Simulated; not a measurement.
# Pt5Sr, a composed functional: a self-consistent calculation at fixed positions

Program: an electronic-structure code (development build), plane waves with its own PAW datasets. The cell is a known structure type with other elements put in, at an estimated volume. It was generated, and needn't be a real material.

## Input

Lengths are in Å, energies in eV and positions fractional. Keys for the starting density, mixing and convergence are left out.

```yaml
crystal:
  lattice:
    - [2.726713, 4.722803, 0.0]
    - [-2.726713, 4.722803, 0.0]
    - [0.0, 0.0, 4.480255]
  atoms:
    - { symbol: Pt, position: [0.3333, 0.3334, 0.0] }
    - { symbol: Pt, position: [0.6666, 0.6667, 0.0] }
    - { symbol: Pt, position: [0.5, 0.5, 0.5] }
    - { symbol: Pt, position: [0.5, 0.0, 0.5] }
    - { symbol: Pt, position: [0.0, 0.5, 0.5] }
    - { symbol: Sr, position: [0.0, 0.0, 0.0] }
kpoints:
  mp_grid: { grid: [4, 4, 4], shift: [0.0, 0.0, 0.5] }
magnetization:
  spin_polarized: false
scf:
  occupations: { method: fermi_dirac }
  lower_state_search: "off"
hamiltonian:
  pseudopotentials: { kind: paw }
  xc: { exchange: r2scan, correlation: pbesol }
basis:
  ecutwfc: 500
```

## Result

- Free energy: -66317.3321 eV per cell, -11052.8887 eV per atom (its zero depends on the PAW datasets)
- Energy extrapolated to zero smearing: -66317.2784 eV per cell
- Valence electrons: 100
- k-points at the start of the run: 14
- Spin: not polarised

Electrons near each atom are the smooth valence density's integral over a sphere (radii in Å: Pt 1.40, Sr 1.40). The spheres may overlap, only waves up to 11 Å⁻¹ are summed, and the values aren't ionic charges.

| Atom | Electrons |
|---|---|
| Pt 1 | 17.04 |
| Pt 2 | 17.04 |
| Pt 3 | 17.06 |
| Pt 4 | 17.06 |
| Pt 5 | 17.06 |
| Sr 6 | 8.06 |

Long-wave Fourier components of the smooth valence density, as its integral over the cell times exp(-iG·r), in electrons:

| h k l | d, Å | Re | Im |
|---|---|---|---|
| 0 1 0 | 4.723 | -22.1 | 0.00 |
| 1 0 0 | 4.723 | -22.1 | 0.00 |
| 1 1 0 | 4.723 | -22.1 | 0.00 |
| 0 0 1 | 4.480 | -7.39 | 0.00 |
| 0 1 1 | 3.250 | 5.00 | 0.00 |
| 0 1 -1 | 3.250 | 5.00 | 0.00 |
| 1 0 1 | 3.250 | 5.00 | 0.00 |
| 1 0 -1 | 3.250 | 5.00 | 0.00 |
| 1 1 1 | 3.250 | 5.00 | 0.00 |
| 1 1 -1 | 3.250 | 5.00 | 0.00 |
| 1 -1 0 | 2.727 | 13.7 | 0.01 |
| 1 2 0 | 2.727 | 13.7 | -0.01 |
| 2 1 0 | 2.727 | 13.7 | 0.01 |
| 0 2 0 | 2.361 | 19.7 | 0.01 |

This state isn't known to be the ground state.
